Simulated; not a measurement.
# NiCo2S4, r2SCAN: a self-consistent calculation at fixed positions

Program: an electronic-structure code (development build), plane waves with its own PAW datasets. The cell is a known structure type with other elements put in, at an estimated volume. It was generated, and needn't be a real material.

## Input

Lengths are in Å, energies in eV and positions fractional. Keys for the starting density, mixing and convergence are left out.

```yaml
crystal:
  lattice:
    - [0.0, 3.34999247, 0.0]
    - [5.80230021, 0.0, 0.0]
    - [-2.89098427, 1.67499624, -5.82275848]
  atoms:
    - { symbol: Ni, position: [0.0, 0.0, 0.0] }
    - { symbol: Co, position: [0.25, 0.75, 0.5] }
    - { symbol: Co, position: [0.75, 0.25, 0.5] }
    - { symbol: S, position: [0.375, 0.95833, 0.25] }
    - { symbol: S, position: [0.625, 0.04167, 0.75] }
    - { symbol: S, position: [0.875, 0.45833, 0.25] }
    - { symbol: S, position: [0.125, 0.54167, 0.75] }
kpoints:
  mp_grid: { grid: [6, 4, 3], shift: [0.5, 0.0, 0.0] }
magnetization:
  spin_polarized: true
scf:
  occupations: { method: fermi_dirac }
hamiltonian:
  pseudopotentials: { kind: paw }
  xc: r2scan
basis:
  ecutwfc: 500
```

## Result

- Free energy: -19733.4317 eV per cell, -2819.0617 eV per atom (its zero depends on the PAW datasets)
- Energy extrapolated to zero smearing: -19733.3931 eV per cell
- Valence electrons: 76
- k-points at the start of the run: 36
- Spin: collinear
- Total spin moment of the cell: about 1.7 μB

Electrons near each atom are the smooth valence density's integral over a sphere (radii in Å: Ni 1.38, Co 1.39, S 1.32). The spheres may overlap, only waves up to 11 Å⁻¹ are summed, and the values aren't ionic charges. The spin moments are the program's own, from other spheres that don't overlap.

| Atom | Electrons | Spin moment, μB |
|---|---|---|
| Ni 1 | 17.48 | 1.19 |
| Co 2 | 16.56 | 0.06 |
| Co 3 | 16.56 | 0.06 |
| S 4 | 5.40 | 0.07 |
| S 5 | 5.40 | 0.07 |
| S 6 | 5.28 | 0.07 |
| S 7 | 5.28 | 0.07 |

Long-wave Fourier components of the smooth valence density, as the integral over the cell of the density times exp(-iG·r), in electrons:

| h k l | d, Å | Re | Im |
|---|---|---|---|
| 0 0 1 | 5.823 | -14.5 | 0.00 |
| 0 1 0 | 5.197 | 16.0 | 0.00 |
| 0 1 -1 | 5.190 | 16.1 | 0.00 |
| 0 1 1 | 3.229 | 14.0 | 0.00 |
| 0 1 -2 | 3.224 | 13.8 | 0.00 |
| 1 0 0 | 3.219 | 13.9 | 0.00 |
| 1 0 1 | 3.219 | 13.9 | 0.00 |
| 0 0 2 | 2.911 | 28.2 | 0.00 |
| 1 1 0 | 2.901 | 33.1 | 0.00 |
| 1 -1 1 | 2.901 | 33.1 | 0.00 |
| 0 2 -1 | 2.901 | 33.1 | 0.00 |
| 0 2 0 | 2.599 | -3.88 | 0.00 |
| 1 1 1 | 2.598 | -17.3 | 0.00 |
| 1 -1 0 | 2.598 | -17.3 | 0.00 |

This state isn't known to be the ground state.
